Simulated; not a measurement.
# Rb2PtCl6, LDA: a self-consistent calculation at fixed positions

Program: an electronic-structure code (development build), plane waves with its own PAW datasets. The cell is a known structure type with other elements put in, then strained and with its atoms displaced. It was generated, and needn't be a real material.

## Input

Lengths are in Å, energies in eV and positions fractional. Keys for the starting density, mixing and convergence are left out.

```yaml
crystal:
  lattice:
    - [0.047732, 4.877061, 4.876093]
    - [4.879953, 0.064824, 4.859002]
    - [4.976238, 4.956254, -0.031461]
  atoms:
    - { symbol: Rb, position: [0.254939, 0.260031, 0.284166] }
    - { symbol: Rb, position: [0.720404, 0.722894, 0.797806] }
    - { symbol: Pt, position: [0.967885, 0.038357, 0.986947] }
    - { symbol: Cl, position: [0.776509, 0.282982, 0.203927] }
    - { symbol: Cl, position: [0.254765, 0.764887, 0.249024] }
    - { symbol: Cl, position: [0.26859, 0.768082, 0.736329] }
    - { symbol: Cl, position: [0.788498, 0.196974, 0.774802] }
    - { symbol: Cl, position: [0.218915, 0.231416, 0.777906] }
    - { symbol: Cl, position: [0.780862, 0.766617, 0.23654] }
kpoints:
  mp_grid: { grid: [3, 3, 3], shift: [0.5, 0.5, 0.0] }
magnetization:
  spin_polarized: false
scf:
  occupations: { method: fermi_dirac }
  lower_state_search: "off"
hamiltonian:
  pseudopotentials: { kind: paw }
  xc: lda
basis:
  ecutwfc: 420
```

## Result

- Free energy: -24859.5352 eV per cell, -2762.1706 eV per atom (its zero depends on the PAW datasets)
- Energy extrapolated to zero smearing: -24859.5335 eV per cell
- Valence electrons: 78
- k-points at the start of the run: 14
- Spin: not polarised

Electrons near each atom are the smooth valence density's integral over a sphere (radii in Å: Rb 1.40, Pt 1.40, Cl 1.28). The spheres may overlap, only waves up to 11 Å⁻¹ are summed, and the values aren't ionic charges.

| Atom | Electrons |
|---|---|
| Rb 1 | 7.44 |
| Rb 2 | 7.46 |
| Pt 3 | 17.67 |
| Cl 4 | 6.22 |
| Cl 5 | 6.12 |
| Cl 6 | 6.11 |
| Cl 7 | 6.75 |
| Cl 8 | 6.33 |
| Cl 9 | 6.26 |

Long-wave Fourier components of the smooth valence density, as its integral over the cell times exp(-iG·r), in electrons:

| h k l | d, Å | Re | Im |
|---|---|---|---|
| 0 0 1 | 5.726 | 19.4 | 1.12 |
| 1 1 1 | 5.678 | 19.8 | 0.18 |
| 1 0 0 | 5.604 | 17.1 | 2.55 |
| 0 1 0 | 5.578 | 16.3 | -3.12 |
| 0 1 1 | 4.902 | 12.5 | 0.03 |
| 1 1 0 | 4.883 | 12.7 | -5.66 |
| 1 0 1 | 4.883 | 12.3 | 8.63 |
| 1 1 2 | 3.511 | 12.7 | -2.08 |
| 1 0 -1 | 3.477 | 13.6 | 6.47 |
| 0 1 -1 | 3.457 | 12.2 | -5.57 |
| 2 1 1 | 3.448 | 13.0 | 2.56 |
| 1 2 1 | 3.443 | 13.1 | -0.31 |
| 1 -1 0 | 3.410 | 12.7 | 7.15 |
| 0 1 2 | 2.987 | 10.5 | -1.25 |

This state isn't known to be the ground state.
